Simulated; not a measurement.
# EuNi2Al9, PBE: a self-consistent calculation at fixed positions

Program: an electronic-structure code (development build), plane waves with its own PAW datasets. The cell is a known structure type with other elements put in, then strained and with its atoms displaced. It was generated, and needn't be a real material.

## Input

Lengths are in Å, energies in eV and positions fractional. Keys for the starting density, mixing and convergence are left out.

```yaml
crystal:
  lattice:
    - [7.831883, 0.109286, 0.107257]
    - [-3.821297, 7.239841, 0.111209]
    - [0.053158, 0.094334, 3.876326]
  atoms:
    - { symbol: Eu, position: [0.997921, 0.996398, 0.99344] }
    - { symbol: Ni, position: [0.330946, 0.663962, 0.999313] }
    - { symbol: Ni, position: [0.667191, 0.334964, 0.99459] }
    - { symbol: Al, position: [0.501542, 0.001042, 0.006413] }
    - { symbol: Al, position: [0.497401, 0.49839, 0.006155] }
    - { symbol: Al, position: [0.004471, 0.503249, 0.990822] }
    - { symbol: Al, position: [0.209782, 0.427424, 0.502489] }
    - { symbol: Al, position: [0.793879, 0.213711, 0.509791] }
    - { symbol: Al, position: [0.577243, 0.790345, 0.500736] }
    - { symbol: Al, position: [0.782583, 0.578265, 0.495993] }
    - { symbol: Al, position: [0.21362, 0.782039, 0.513275] }
    - { symbol: Al, position: [0.426308, 0.216337, 0.494477] }
kpoints:
  mp_grid: { grid: [3, 3, 5], shift: [0.5, 0.0, 0.5] }
magnetization:
  spin_polarized: false
scf:
  occupations: { method: fermi_dirac }
  lower_state_search: "off"
hamiltonian:
  pseudopotentials: { kind: paw }
  xc: pbe
basis:
  ecutwfc: 420
```

## Result

- Free energy: -25280.6870 eV per cell, -2106.7239 eV per atom (its zero depends on the PAW datasets)
- Energy extrapolated to zero smearing: -25280.1886 eV per cell
- Valence electrons: 80
- k-points at the start of the run: 23
- Spin: not polarised

Electrons near each atom are the smooth valence density's integral over a sphere (radii in Å: Eu 1.40, Ni 1.38, Al 1.40). The spheres may overlap, only waves up to 11 Å⁻¹ are summed, and the values aren't ionic charges.

| Atom | Electrons |
|---|---|
| Eu 1 | 14.67 |
| Ni 2 | 18.12 |
| Ni 3 | 18.06 |
| Al 4 | 2.16 |
| Al 5 | 2.35 |
| Al 6 | 2.30 |
| Al 7 | 2.11 |
| Al 8 | 2.05 |
| Al 9 | 2.08 |
| Al 10 | 2.07 |
| Al 11 | 2.11 |
| Al 12 | 2.07 |

Long-wave Fourier components of the smooth valence density, as its integral over the cell times exp(-iG·r), in electrons:

| h k l | d, Å | Re | Im |
|---|---|---|---|
| 0 1 0 | 7.286 | -6.83 | 0.35 |
| 1 0 0 | 6.972 | -5.96 | 0.06 |
| 1 -1 0 | 6.822 | -6.06 | 0.06 |
| 1 1 0 | 4.176 | 41.1 | 0.88 |
| 1 -2 0 | 4.080 | 40.8 | -0.34 |
| 2 -1 0 | 3.914 | 40.2 | 0.56 |
| 0 0 1 | 3.872 | 38.5 | 1.17 |
| 0 2 0 | 3.643 | -2.37 | 0.36 |
| 0 1 1 | 3.487 | -3.93 | 0.32 |
| 2 0 0 | 3.486 | -3.66 | 0.03 |
| 1 0 1 | 3.453 | -4.08 | 0.36 |
| 2 -2 0 | 3.411 | -3.49 | -0.52 |
| 1 -1 1 | 3.370 | -3.58 | -0.20 |
| 1 -1 -1 | 3.366 | -4.22 | -0.19 |

This state isn't known to be the ground state.
